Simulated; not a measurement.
# C2B4Li4, a composed functional: a self-consistent calculation at fixed positions

Program: an electronic-structure code (development build), plane waves with its own PAW datasets. The cell is disordered. It was generated, and needn't be a real material.

## Input

Lengths are in Å, energies in eV and positions fractional. Keys for the starting density, mixing and convergence are left out.

```yaml
crystal:
  lattice:
    - [5.465597, -0.113541, -0.26901]
    - [0.819971, 5.199689, -0.29373]
    - [0.357623, -1.274417, 4.876458]
  atoms:
    - { symbol: C, position: [0.46575, 0.109334, 0.16959] }
    - { symbol: C, position: [0.293741, 0.207085, 0.649887] }
    - { symbol: B, position: [0.7804, 0.774766, 0.171738] }
    - { symbol: B, position: [0.969643, 0.482932, 0.804131] }
    - { symbol: B, position: [0.659665, 0.229483, 0.534912] }
    - { symbol: B, position: [0.065532, 0.950247, 0.414764] }
    - { symbol: Li, position: [0.399667, 0.573202, 0.171375] }
    - { symbol: Li, position: [0.979351, 0.366949, 0.27599] }
    - { symbol: Li, position: [0.670867, 0.845646, 0.724172] }
    - { symbol: Li, position: [0.167405, 0.890046, 0.86885] }
kpoints:
  mp_grid: { grid: [4, 4, 4], shift: [0.0, 0.0, 0.0] }
magnetization:
  spin_polarized: false
scf:
  occupations: { method: tetrahedron }
  lower_state_search: "off"
hamiltonian:
  pseudopotentials: { kind: paw }
  xc: { exchange: r2scan, correlation: pbe }
basis:
  ecutwfc: 500
```

## Result

- Free energy: -1936.0714 eV per cell, -193.6071 eV per atom (its zero depends on the PAW datasets)
- Valence electrons: 32
- k-points at the start of the run: 36
- Spin: not polarised

Electrons near each atom are the smooth valence density's integral over a sphere (radii in Å: C 1.06, B 1.15, Li 1.40). The spheres may overlap, only waves up to 11 Å⁻¹ are summed, and the values aren't ionic charges.

| Atom | Electrons |
|---|---|
| C 1 | 3.19 |
| C 2 | 3.24 |
| B 3 | 2.27 |
| B 4 | 2.21 |
| B 5 | 2.17 |
| B 6 | 2.24 |
| Li 7 | 2.51 |
| Li 8 | 2.64 |
| Li 9 | 2.65 |
| Li 10 | 2.67 |

Long-wave Fourier components of the smooth valence density, as its integral over the cell times exp(-iG·r), in electrons:

| h k l | d, Å | Re | Im |
|---|---|---|---|
| 1 0 0 | 5.407 | -0.09 | -1.26 |
| 0 1 0 | 4.984 | 3.41 | -2.01 |
| 0 0 1 | 4.821 | -0.61 | -1.13 |
| 0 1 -1 | 4.136 | -1.07 | 2.94 |
| 1 1 0 | 3.980 | -5.14 | 0.50 |
| 1 0 1 | 3.735 | -0.08 | 0.61 |
| 1 0 -1 | 3.475 | -1.79 | -1.97 |
| 1 -1 0 | 3.414 | 0.37 | -2.77 |
| 1 1 -1 | 3.393 | -1.18 | 1.69 |
| 1 -1 1 | 3.188 | 0.43 | 0.94 |
| 0 1 1 | 3.041 | -1.39 | 4.91 |
| 1 1 1 | 2.823 | 0.24 | -1.83 |
| 2 0 0 | 2.704 | 0.56 | 0.12 |
| 0 2 -1 | 2.545 | 4.60 | 1.08 |

This state isn't known to be the ground state.
